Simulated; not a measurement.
# I4As3K, r2SCAN: a self-consistent calculation at fixed positions

Program: an electronic-structure code (development build), plane waves with its own PAW datasets. The cell is a known structure type with other elements put in, at an estimated volume, with no exact symmetry. It was generated, and needn't be a real material.

## Input

Lengths are in Å, energies in eV and positions fractional. Keys for the starting density, mixing and convergence are left out.

```yaml
crystal:
  lattice:
    - [2.45089041, 4.11102993, -0.05947794]
    - [-2.4855824, 4.13105944, -0.0719424]
    - [0.0449336, -2.9504833, 13.41458071]
  atoms:
    - { symbol: I, position: [0.130899, 0.086251, 0.27156] }
    - { symbol: I, position: [0.88707, 0.953517, 0.733568] }
    - { symbol: I, position: [0.311754, 0.352612, 0.93904] }
    - { symbol: I, position: [0.697529, 0.738694, 0.119932] }
    - { symbol: As, position: [0.330414, 0.189732, 0.698798] }
    - { symbol: As, position: [0.850877, 0.74461, 0.331703] }
    - { symbol: As, position: [0.055513, 0.967525, 0.000724] }
    - { symbol: K, position: [0.534922, 0.47209, 0.483489] }
kpoints:
  mp_grid: { grid: [4, 4, 2], shift: [0.0, 0.5, 0.0] }
magnetization:
  spin_polarized: false
scf:
  occupations: { method: fermi_dirac }
  lower_state_search: "off"
hamiltonian:
  pseudopotentials: { kind: paw }
  xc: r2scan
basis:
  ecutwfc: 500
```

## Result

- Free energy: -46244.6076 eV per cell, -5780.5759 eV per atom (its zero depends on the PAW datasets)
- Energy extrapolated to zero smearing: -46244.5197 eV per cell
- Valence electrons: 122
- k-points at the start of the run: 16
- Spin: not polarised

Electrons near each atom are the smooth valence density's integral over a sphere (radii in Å: I 1.40, As 1.40, K 1.40). The spheres may overlap, only waves up to 11 Å⁻¹ are summed, and the values aren't ionic charges.

| Atom | Electrons |
|---|---|
| I 1 | 15.04 |
| I 2 | 15.16 |
| I 3 | 15.07 |
| I 4 | 15.07 |
| As 5 | 14.04 |
| As 6 | 13.83 |
| As 7 | 13.70 |
| K 8 | 7.81 |

Long-wave Fourier components of the smooth valence density, as its integral over the cell times exp(-iG·r), in electrons:

| h k l | d, Å | Re | Im |
|---|---|---|---|
| 0 0 1 | 13.366 | 17.6 | -4.88 |
| 0 0 2 | 6.683 | -14.3 | 1.25 |
| 0 0 3 | 4.455 | 34.4 | -7.43 |
| 0 1 0 | 4.217 | 23.9 | 1.72 |
| 1 0 0 | 4.191 | 15.6 | -4.38 |
| 0 1 -1 | 4.175 | -17.0 | -2.76 |
| 1 0 -1 | 4.139 | -7.60 | 0.54 |
| 1 1 -1 | 4.111 | 24.2 | -4.52 |
| 1 1 0 | 4.011 | -12.2 | 10.3 |
| 0 1 1 | 3.885 | 28.4 | 5.50 |
| 1 0 1 | 3.873 | 19.1 | -16.9 |
| 1 1 -2 | 3.853 | 28.6 | -3.84 |
| 0 1 -2 | 3.787 | -29.0 | 8.33 |
| 1 0 -2 | 3.752 | -22.8 | -14.7 |

This state isn't known to be the ground state.
